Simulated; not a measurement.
# Bi2O4ClGdGe, PBE: a self-consistent calculation at fixed positions

Program: an electronic-structure code (development build), plane waves with its own PAW datasets. The cell is a crystal's, with a point defect. It was generated, and needn't be a real material.

## Input

Lengths are in Å, energies in eV and positions fractional. Keys for the starting density, mixing and convergence are left out.

```yaml
crystal:
  lattice:
    - [3.965792, 0.038361, -0.010156]
    - [0.038361, 3.904409, -0.017116]
    - [-0.023378, -0.039401, 9.30201]
  atoms:
    - { symbol: Bi, position: [0.499206, 0.495008, 0.716857] }
    - { symbol: Bi, position: [0.517452, 0.500458, 0.273866] }
    - { symbol: O, position: [0.508392, 0.987479, 0.844932] }
    - { symbol: O, position: [0.99334, 0.524591, 0.841563] }
    - { symbol: O, position: [0.493476, 0.001372, 0.159978] }
    - { symbol: O, position: [0.015957, 0.496994, 0.158064] }
    - { symbol: Cl, position: [0.012688, 0.009239, 0.501671] }
    - { symbol: Gd, position: [0.994395, 0.004377, 0.999855] }
    - { symbol: Ge, position: [0.513261, 0.015759, 0.543286] }
kpoints:
  mp_grid: { grid: [5, 5, 2], shift: [0.0, 0.0, 0.5] }
magnetization:
  spin_polarized: false
scf:
  occupations: { method: fermi_dirac }
  lower_state_search: "off"
hamiltonian:
  pseudopotentials: { kind: paw }
  xc: pbe
total_charge: 2
basis:
  ecutwfc: 420
```

## Result

- Free energy: -41784.1218 eV per cell, -4642.6802 eV per atom (its zero depends on the PAW datasets)
- Energy extrapolated to zero smearing: -41783.7552 eV per cell
- Valence electrons: 91
- k-points at the start of the run: 25
- Spin: not polarised

Electrons near each atom are the smooth valence density's integral over a sphere (radii in Å: Bi 1.40, O 0.95, Cl 1.28, Gd 1.40, Ge 1.40). The spheres may overlap, only waves up to 11 Å⁻¹ are summed, and the values aren't ionic charges.

| Atom | Electrons |
|---|---|
| Bi 1 | 12.79 |
| Bi 2 | 12.63 |
| O 3 | 5.55 |
| O 4 | 5.53 |
| O 5 | 5.58 |
| O 6 | 5.57 |
| Cl 7 | 6.58 |
| Gd 8 | 15.59 |
| Ge 9 | 13.74 |

Long-wave Fourier components of the smooth valence density, as its integral over the cell times exp(-iG·r), in electrons:

| h k l | d, Å | Re | Im |
|---|---|---|---|
| 0 0 1 | 9.302 | 5.43 | 3.40 |
| 0 0 2 | 4.651 | -0.32 | -7.20 |
| 1 0 0 | 3.965 | -13.4 | 1.78 |
| 0 1 0 | 3.904 | 8.53 | -0.91 |
| 1 0 -1 | 3.654 | 21.6 | 2.34 |
| 1 0 1 | 3.641 | 21.2 | -3.05 |
| 0 1 -1 | 3.611 | 1.63 | -1.43 |
| 0 1 1 | 3.589 | 0.65 | 4.49 |
| 0 0 3 | 3.101 | -9.28 | 8.46 |
| 1 0 -2 | 3.025 | 21.2 | -5.67 |
| 1 0 2 | 3.010 | 19.4 | 5.85 |
| 0 1 -2 | 3.003 | 38.3 | 2.61 |
| 0 1 2 | 2.978 | 34.7 | -5.50 |
| 1 1 0 | 2.809 | 1.31 | 1.35 |

This state isn't known to be the ground state.
